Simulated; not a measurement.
# K2SrF6V, r2SCAN +U: a self-consistent calculation at fixed positions

Program: an electronic-structure code (development build), plane waves with its own PAW datasets. The cell is a known structure type with other elements put in, then strained and with its atoms displaced. It was generated, and needn't be a real material.

## Input

Lengths are in Å, energies in eV and positions fractional. Keys for the starting density, mixing and convergence are left out.

```yaml
crystal:
  lattice:
    - [-0.12629, 4.397937, 4.517805]
    - [4.29577, -0.00758, 4.399095]
    - [4.366709, 4.350167, -0.07852]
  atoms:
    - { symbol: K, position: [0.25539, 0.243302, 0.28032] }
    - { symbol: K, position: [0.742189, 0.745949, 0.752642] }
    - { symbol: Sr, position: [0.493569, 0.505691, 0.515108] }
    - { symbol: F, position: [0.756909, 0.237081, 0.216706] }
    - { symbol: F, position: [0.260848, 0.760436, 0.244397] }
    - { symbol: F, position: [0.224906, 0.745415, 0.773603] }
    - { symbol: F, position: [0.749076, 0.250896, 0.763232] }
    - { symbol: F, position: [0.231594, 0.219031, 0.761709] }
    - { symbol: F, position: [0.766368, 0.766579, 0.211335] }
    - { symbol: V, position: [0.993344, 0.009278, 0.996911] }
kpoints:
  mp_grid: { grid: [4, 4, 4], shift: [0.0, 0.5, 0.0] }
magnetization:
  spin_polarized: true
scf:
  occupations: { method: fermi_dirac, width: 0.0243 }
hamiltonian:
  pseudopotentials: { kind: paw }
  xc: r2scan
  hubbard:
    projectors: all-electron-ortho-atomic
    sites: [{ species: V, l: d, u_eff: 2.98 }]
basis:
  ecutwfc: 500
```

## Result

- Free energy: -14430.3625 eV per cell, -1443.0363 eV per atom (its zero depends on the PAW datasets)
- Energy extrapolated to zero smearing: -14430.3625 eV per cell
- Valence electrons: 83
- k-points at the start of the run: 32
- Spin: collinear
- Total spin moment of the cell: about 3.0 μB

Electrons near each atom are the smooth valence density's integral over a sphere (radii in Å: K 1.40, Sr 1.40, F 0.96, V 1.40). The spheres may overlap, only waves up to 11 Å⁻¹ are summed, and the values aren't ionic charges. The spin moments are the program's own, from other spheres that don't overlap.

| Atom | Electrons | Spin moment, μB |
|---|---|---|
| K 1 | 7.79 | 0.00 |
| K 2 | 7.78 | 0.00 |
| Sr 3 | 8.27 | 0.00 |
| F 4 | 6.76 | 0.02 |
| F 5 | 6.75 | 0.00 |
| F 6 | 6.76 | 0.01 |
| F 7 | 6.77 | 0.01 |
| F 8 | 6.75 | 0.01 |
| F 9 | 6.74 | 0.01 |
| V 10 | 12.24 | 2.19 |

Eigenvalues of the Hubbard occupation matrices (spin up; spin down):

- V 10 3d: 0.09 0.11 0.99 1.00 1.00; 0.03 0.03 0.04 0.08 0.10

Long-wave Fourier components of the smooth valence density, as its integral over the cell times exp(-iG·r), in electrons:

| h k l | d, Å | Re | Im |
|---|---|---|---|
| 1 0 0 | 5.218 | 5.19 | 0.25 |
| 0 0 1 | 5.143 | 7.57 | 1.21 |
| 0 1 0 | 5.037 | 6.30 | -0.26 |
| 1 1 1 | 5.024 | 7.75 | 0.94 |
| 1 1 0 | 4.494 | 17.0 | -0.75 |
| 0 1 1 | 4.391 | 16.8 | -0.50 |
| 1 0 1 | 4.378 | 16.6 | 4.52 |
| 1 0 -1 | 3.213 | 13.6 | 2.56 |
| 2 1 1 | 3.149 | 12.8 | 1.64 |
| 0 1 -1 | 3.122 | 12.8 | 1.90 |
| 1 -1 0 | 3.119 | 12.6 | 0.43 |
| 1 1 2 | 3.081 | 12.3 | -0.47 |
| 1 2 1 | 3.074 | 13.0 | -7.00 |
| 2 1 0 | 2.741 | 1.25 | 0.24 |

This state isn't known to be the ground state.
